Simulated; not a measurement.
# TlCs2F5Bi, PBE: a self-consistent calculation at fixed positions

Program: an electronic-structure code (development build), plane waves with its own PAW datasets. The cell is a crystal's, with a point defect. It was generated, and needn't be a real material.

## Input

Lengths are in Å, energies in eV and positions fractional. Keys for the starting density, mixing and convergence are left out.

```yaml
crystal:
  lattice:
    - [-0.075903, 4.947747, 4.784125]
    - [4.81258, -0.175783, 4.884004]
    - [4.75515, 4.990196, -0.118353]
  atoms:
    - { symbol: Tl, position: [0.460363, 0.529409, 0.493041] }
    - { symbol: Cs, position: [0.263669, 0.250582, 0.245852] }
    - { symbol: Cs, position: [0.751587, 0.726588, 0.762704] }
    - { symbol: F, position: [0.207793, 0.771529, 0.234213] }
    - { symbol: F, position: [0.211273, 0.778791, 0.785209] }
    - { symbol: F, position: [0.756363, 0.22946, 0.774765] }
    - { symbol: F, position: [0.219527, 0.218406, 0.762507] }
    - { symbol: F, position: [0.766382, 0.768908, 0.212584] }
    - { symbol: Bi, position: [0.984437, 0.012426, 0.991736] }
kpoints:
  mp_grid: { grid: [3, 3, 3], shift: [0.5, 0.0, 0.5] }
magnetization:
  spin_polarized: false
scf:
  occupations: { method: methfessel_paxton, width: 0.0405 }
  lower_state_search: "off"
hamiltonian:
  pseudopotentials: { kind: paw }
  xc: pbe
basis:
  ecutwfc: 420
```

## Result

- Free energy: -39229.4037 eV per cell, -4358.8226 eV per atom (its zero depends on the PAW datasets)
- Energy extrapolated to zero smearing: -39229.4035 eV per cell
- Valence electrons: 81
- k-points at the start of the run: 14
- Spin: not polarised

Electrons near each atom are the smooth valence density's integral over a sphere (radii in Å: Tl 1.40, Cs 1.40, F 0.96, Bi 1.40). The spheres may overlap, only waves up to 11 Å⁻¹ are summed, and the values aren't ionic charges.

| Atom | Electrons |
|---|---|
| Tl 1 | 11.15 |
| Cs 2 | 6.68 |
| Cs 3 | 6.68 |
| F 4 | 6.66 |
| F 5 | 6.68 |
| F 6 | 6.66 |
| F 7 | 6.69 |
| F 8 | 6.67 |
| Bi 9 | 12.73 |

Long-wave Fourier components of the smooth valence density, as its integral over the cell times exp(-iG·r), in electrons:

| h k l | d, Å | Re | Im |
|---|---|---|---|
| 0 1 0 | 5.806 | 5.64 | 7.50 |
| 0 0 1 | 5.718 | 7.29 | 6.62 |
| 1 0 0 | 5.657 | 6.73 | -7.41 |
| 1 1 1 | 5.542 | 7.09 | 6.65 |
| 1 0 1 | 5.052 | 16.4 | 6.14 |
| 1 1 0 | 4.890 | 17.0 | 1.41 |
| 0 1 1 | 4.821 | 29.5 | 1.46 |
| 0 1 -1 | 3.593 | 8.17 | -1.84 |
| 1 -1 0 | 3.536 | 19.2 | 0.33 |
| 1 1 2 | 3.441 | 18.8 | 6.39 |
| 1 0 -1 | 3.441 | 19.3 | 1.34 |
| 2 1 1 | 3.439 | 7.58 | -0.11 |
| 1 2 1 | 3.425 | 19.3 | 0.44 |
| 1 -1 1 | 3.084 | 0.58 | -7.15 |

This state isn't known to be the ground state.
